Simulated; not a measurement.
# SrCd2Sb2, a composed functional: a self-consistent calculation at fixed positions

Program: an electronic-structure code (development build), plane waves with its own PAW datasets. The cell is strained, with displaced atoms. It was generated, and needn't be a real material.

## Input

Lengths are in Å, energies in eV and positions fractional. Keys for the starting density, mixing and convergence are left out.

```yaml
crystal:
  lattice:
    - [2.402235, 4.182536, 0.08922]
    - [-2.409921, 4.186973, 0.007089]
    - [0.136425, 0.092363, 7.685367]
  atoms:
    - { symbol: Sr, position: [0.927757, 0.042075, 0.008512] }
    - { symbol: Cd, position: [0.31335, 0.308361, 0.66013] }
    - { symbol: Cd, position: [0.666265, 0.709516, 0.388022] }
    - { symbol: Sb, position: [0.332049, 0.326688, 0.244468] }
    - { symbol: Sb, position: [0.757964, 0.580626, 0.779361] }
kpoints:
  mp_grid: { grid: [3, 3, 1], shift: [0, 0, 0] }
magnetization:
  spin_polarized: false
scf:
  occupations: { method: fermi_dirac, width: 0.1323 }
hamiltonian:
  pseudopotentials: { kind: paw }
  xc: { exchange: pbe, correlation: pbe, exx: { coeff: 0.338 } }
basis:
  ecutwfc: 420
```

## Result

The hybrid ran on the mesh above. Its free energy and density were then corrected to a 4×4×3 mesh, by adding the change that a PBE run showed between the two meshes.

- Free energy: -33044.8869 eV per cell, -6608.9774 eV per atom (its zero depends on the PAW datasets)
- Valence electrons: 80
- k-points at the start of the run: 5
- Spin: not polarised

Electrons near each atom are the smooth valence density's integral over a sphere (radii in Å: Sr 1.40, Cd 1.40, Sb 1.40). The spheres may overlap, only waves up to 11 Å⁻¹ are summed, and the values aren't ionic charges.

| Atom | Electrons |
|---|---|
| Sr 1 | 8.07 |
| Cd 2 | 18.74 |
| Cd 3 | 18.62 |
| Sb 4 | 13.19 |
| Sb 5 | 13.33 |

Long-wave Fourier components of the smooth valence density, as its integral over the cell times exp(-iG·r), in electrons:

| h k l | d, Å | Re | Im |
|---|---|---|---|
| 0 0 1 | 7.680 | -12.6 | 2.96 |
| 1 1 0 | 4.184 | -28.7 | 0.88 |
| 0 1 0 | 4.175 | -18.7 | -5.63 |
| 1 0 0 | 4.166 | -13.5 | 3.38 |
| 0 0 2 | 3.840 | -18.8 | 3.77 |
| 1 0 1 | 3.728 | 15.0 | 7.05 |
| 1 1 1 | 3.711 | 20.2 | -0.07 |
| 0 1 -1 | 3.696 | 2.26 | 2.04 |
| 0 1 1 | 3.640 | 16.4 | -11.0 |
| 1 1 -1 | 3.638 | 16.5 | 4.57 |
| 1 0 -1 | 3.599 | 12.5 | -3.74 |
| 1 0 2 | 2.884 | -16.7 | 6.51 |
| 1 1 2 | 2.863 | 36.0 | -7.31 |
| 0 1 -2 | 2.853 | 42.0 | 11.7 |

This state isn't known to be the ground state.
